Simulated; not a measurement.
# ThH2, PBEsol: a self-consistent calculation at fixed positions

Program: an electronic-structure code (development build), plane waves with its own PAW datasets. The cell is strained, with displaced atoms. It was generated, and needn't be a real material.

## Input

Lengths are in Å, energies in eV and positions fractional. Keys for the starting density, mixing and convergence are left out.

```yaml
crystal:
  lattice:
    - [-1.896422, 1.947134, 2.445495]
    - [1.984817, -2.013967, 2.572022]
    - [1.979582, 2.097127, -2.499971]
  atoms:
    - { symbol: Th, position: [0.013091, 0.009482, 0.047807] }
    - { symbol: H, position: [0.723965, 0.294489, 0.509851] }
    - { symbol: H, position: [0.254535, 0.763269, 0.525739] }
kpoints:
  mp_grid: { grid: [6, 6, 6], shift: [0.0, 0.0, 0.5] }
magnetization:
  spin_polarized: false
scf:
  occupations: { method: fermi_dirac }
  lower_state_search: "off"
hamiltonian:
  pseudopotentials: { kind: paw }
  xc: pbesol
basis:
  ecutwfc: 420
```

## Result

- Free energy: -13088.8568 eV per cell, -4362.9523 eV per atom (its zero depends on the PAW datasets)
- Energy extrapolated to zero smearing: -13088.8400 eV per cell
- Valence electrons: 14
- k-points at the start of the run: 108
- Spin: not polarised

Electrons near each atom are the smooth valence density's integral over a sphere (radii in Å: Th 1.40, H 0.66). The spheres may overlap, only waves up to 11 Å⁻¹ are summed, and the values aren't ionic charges.

| Atom | Electrons |
|---|---|
| Th 1 | 8.56 |
| H 2 | 0.69 |
| H 3 | 0.68 |

Long-wave Fourier components of the smooth valence density, as its integral over the cell times exp(-iG·r), in electrons:

| h k l | d, Å | Re | Im |
|---|---|---|---|
| 0 1 -1 | 3.190 | 4.33 | 1.00 |
| 0 1 0 | 3.164 | 4.00 | -0.23 |
| 1 0 0 | 3.104 | 3.82 | -0.34 |
| 1 0 -1 | 3.054 | 3.81 | 0.84 |
| 0 0 1 | 2.890 | 2.02 | -0.91 |
| 1 -1 0 | 2.770 | 1.96 | -0.41 |
| 1 1 -1 | 2.507 | 1.27 | 0.41 |
| 1 -1 1 | 2.020 | 1.95 | -0.21 |
| 1 -1 -1 | 1.980 | 1.82 | 0.60 |
| 0 2 -1 | 1.902 | 1.61 | -0.07 |
| 1 1 0 | 1.900 | 1.65 | -0.20 |
| 1 1 -2 | 1.887 | 1.52 | 0.43 |
| 2 0 -1 | 1.819 | 1.35 | 0.28 |
| 0 1 -2 | 1.725 | 0.14 | 0.15 |

This state isn't known to be the ground state.
